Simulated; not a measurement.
# Ho4Fe8, PBE +U: a self-consistent calculation at fixed positions

Program: an electronic-structure code (development build), plane waves with its own PAW datasets. The cell is strained, with displaced atoms. It was generated, and needn't be a real material.

## Input

Lengths are in Å, energies in eV and positions fractional. Keys for the starting density, mixing and convergence are left out.

```yaml
crystal:
  lattice:
    - [-3.686898, -0.063737, 3.756623]
    - [3.743064, 0.074818, 3.812789]
    - [0.138555, 7.561883, 0.011081]
  atoms:
    - { symbol: Ho, position: [0.003738, 0.238735, 0.105112], spin: 4.0 }
    - { symbol: Ho, position: [0.494205, 0.721653, 0.590379], spin: 4.0 }
    - { symbol: Ho, position: [0.040844, 0.715127, 0.85935], spin: 4.0 }
    - { symbol: Ho, position: [0.500715, 0.21279, 0.376572], spin: 4.0 }
    - { symbol: Fe, position: [0.998476, 0.017335, 0.503207], spin: 4.0 }
    - { symbol: Fe, position: [0.518121, 0.521054, 0.000312], spin: 4.0 }
    - { symbol: Fe, position: [0.246032, 0.251435, 0.736318], spin: 4.0 }
    - { symbol: Fe, position: [0.779257, 0.721237, 0.245161], spin: 4.0 }
    - { symbol: Fe, position: [0.231114, 0.715419, 0.226493], spin: 4.0 }
    - { symbol: Fe, position: [0.718551, 0.291589, 0.741808], spin: 4.0 }
    - { symbol: Fe, position: [0.019126, 0.481061, 0.502993], spin: 4.0 }
    - { symbol: Fe, position: [0.498371, 0.979648, 0.996646], spin: 4.0 }
kpoints:
  mp_grid: { grid: [4, 4, 3], shift: [0.0, 0.0, 0.5] }
magnetization:
  spin_polarized: true
scf:
  occupations: { method: fermi_dirac, width: 0.0823 }
hamiltonian:
  pseudopotentials: { kind: paw }
  xc: pbe
  hubbard:
    sites:
      - { species: Fe, l: d, u_eff: 2.54 }
      - { species: Ho, l: f, u_eff: 5.18 }
    projectors: all-electron-ortho-atomic
basis:
  ecutwfc: 420
```

## Result

- Free energy: -81103.8970 eV per cell, -6758.6581 eV per atom (its zero depends on the PAW datasets)
- Energy extrapolated to zero smearing: -81103.7715 eV per cell
- Valence electrons: 212
- k-points at the start of the run: 26
- Spin: collinear

Electrons near each atom are the smooth valence density's integral over a sphere (radii in Å: Ho 1.40, Fe 1.40). The spheres may overlap, only waves up to 11 Å⁻¹ are summed, and the values aren't ionic charges. The spin moments are the program's own, from other spheres that don't overlap.

| Atom | Electrons | Spin moment, μB |
|---|---|---|
| Ho 1 | 18.88 | -4.46 |
| Ho 2 | 18.94 | -4.37 |
| Ho 3 | 18.92 | -4.40 |
| Ho 4 | 18.90 | -4.43 |
| Fe 5 | 15.47 | 2.70 |
| Fe 6 | 15.58 | 2.68 |
| Fe 7 | 15.63 | 2.54 |
| Fe 8 | 15.55 | 2.63 |
| Fe 9 | 15.58 | 2.65 |
| Fe 10 | 15.55 | 2.65 |
| Fe 11 | 15.65 | 2.59 |
| Fe 12 | 15.43 | 2.77 |

Long-wave Fourier components of the smooth valence density, as its integral over the cell times exp(-iG·r), in electrons:

| h k l | d, Å | Re | Im |
|---|---|---|---|
| 0 0 1 | 7.558 | -1.96 | 0.93 |
| 0 1 0 | 5.340 | -11.2 | 0.20 |
| 1 0 0 | 5.261 | 1.29 | -6.01 |
| 0 1 1 | 4.421 | 8.37 | 0.00 |
| 1 0 -1 | 4.369 | -8.18 | 0.50 |
| 0 1 -1 | 4.304 | -12.3 | 11.5 |
| 1 0 1 | 4.270 | -0.99 | -1.93 |
| 1 1 0 | 3.784 | 0.01 | -2.96 |
| 0 0 2 | 3.779 | 8.41 | -6.96 |
| 1 -1 0 | 3.713 | -6.12 | -0.36 |
| 1 1 1 | 3.387 | 4.69 | 1.33 |
| 1 -1 -1 | 3.382 | -7.47 | -0.33 |
| 1 1 -1 | 3.381 | -0.24 | -7.70 |
| 1 -1 1 | 3.285 | -1.59 | -2.06 |

This state isn't known to be the ground state. An open f shell has many self-consistent states, and a run often ends in a higher one.
